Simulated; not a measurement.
# KIr4O8, r2SCAN: a self-consistent calculation at fixed positions

Program: an electronic-structure code (development build), plane waves with its own PAW datasets. The cell is strained, with displaced atoms. It was generated, and needn't be a real material.

## Input

Lengths are in Å, energies in eV and positions fractional. Keys for the starting density, mixing and convergence are left out.

```yaml
crystal:
  lattice:
    - [0.057532, -0.001897, 3.154045]
    - [5.400319, -5.217797, 1.67183]
    - [5.00882, 4.88383, -1.488268]
  atoms:
    - { symbol: K, position: [0.474114, 0.008, 0.98344] }
    - { symbol: Ir, position: [0.117309, 0.201646, 0.50746] }
    - { symbol: Ir, position: [0.338833, 0.505691, 0.20002] }
    - { symbol: Ir, position: [0.855861, 0.816435, 0.488219] }
    - { symbol: Ir, position: [0.623648, 0.530359, 0.818616] }
    - { symbol: O, position: [0.592186, 0.288941, 0.392712] }
    - { symbol: O, position: [0.87095, 0.623271, 0.288257] }
    - { symbol: O, position: [0.469584, 0.7178, 0.595977] }
    - { symbol: O, position: [0.203674, 0.37636, 0.728843] }
    - { symbol: O, position: [0.793747, 0.049384, 0.631652] }
    - { symbol: O, position: [0.837884, 0.357884, 0.026215] }
    - { symbol: O, position: [0.238453, 0.948439, 0.347409] }
    - { symbol: O, position: [0.143353, 0.662207, 0.954673] }
kpoints:
  mp_grid: { grid: [6, 3, 3], shift: [0.0, 0.0, 0.5] }
magnetization:
  spin_polarized: false
scf:
  occupations: { method: fermi_dirac }
  lower_state_search: "off"
hamiltonian:
  pseudopotentials: { kind: paw }
  xc: r2scan
basis:
  ecutwfc: 500
```

## Result

- Free energy: -53874.1914 eV per cell, -4144.1686 eV per atom (its zero depends on the PAW datasets)
- Energy extrapolated to zero smearing: -53874.0828 eV per cell
- Valence electrons: 125
- k-points at the start of the run: 28
- Spin: not polarised

Electrons near each atom are the smooth valence density's integral over a sphere (radii in Å: K 1.40, Ir 1.40, O 0.95). The spheres may overlap, only waves up to 11 Å⁻¹ are summed, and the values aren't ionic charges.

| Atom | Electrons |
|---|---|
| K 1 | 7.80 |
| Ir 2 | 16.69 |
| Ir 3 | 16.41 |
| Ir 4 | 16.58 |
| Ir 5 | 16.32 |
| O 6 | 5.96 |
| O 7 | 5.88 |
| O 8 | 5.86 |
| O 9 | 5.68 |
| O 10 | 5.71 |
| O 11 | 5.66 |
| O 12 | 5.65 |
| O 13 | 5.68 |

Long-wave Fourier components of the smooth valence density, as the integral over the cell of the density times exp(-iG·r), in electrons:

| h k l | d, Å | Re | Im |
|---|---|---|---|
| 0 1 0 | 7.483 | -18.1 | 2.96 |
| 0 0 1 | 7.011 | -18.7 | -0.21 |
| 0 1 1 | 5.194 | -20.4 | 1.89 |
| 0 1 -1 | 5.042 | -23.2 | 0.39 |
| 0 2 0 | 3.741 | 6.97 | -2.84 |
| 0 0 2 | 3.505 | 11.7 | 5.59 |
| 0 2 1 | 3.342 | 31.1 | -4.23 |
| 0 2 -1 | 3.261 | 23.8 | -2.11 |
| 0 1 2 | 3.211 | 22.9 | -3.67 |
| 0 1 -2 | 3.139 | 29.1 | -0.21 |
| 1 1 0 | 3.047 | 1.13 | -0.28 |
| 1 0 0 | 3.009 | -0.90 | -0.54 |
| 1 1 -1 | 3.009 | -4.49 | -0.11 |
| 1 0 -1 | 2.987 | -4.15 | -0.18 |

This state isn't known to be the ground state.
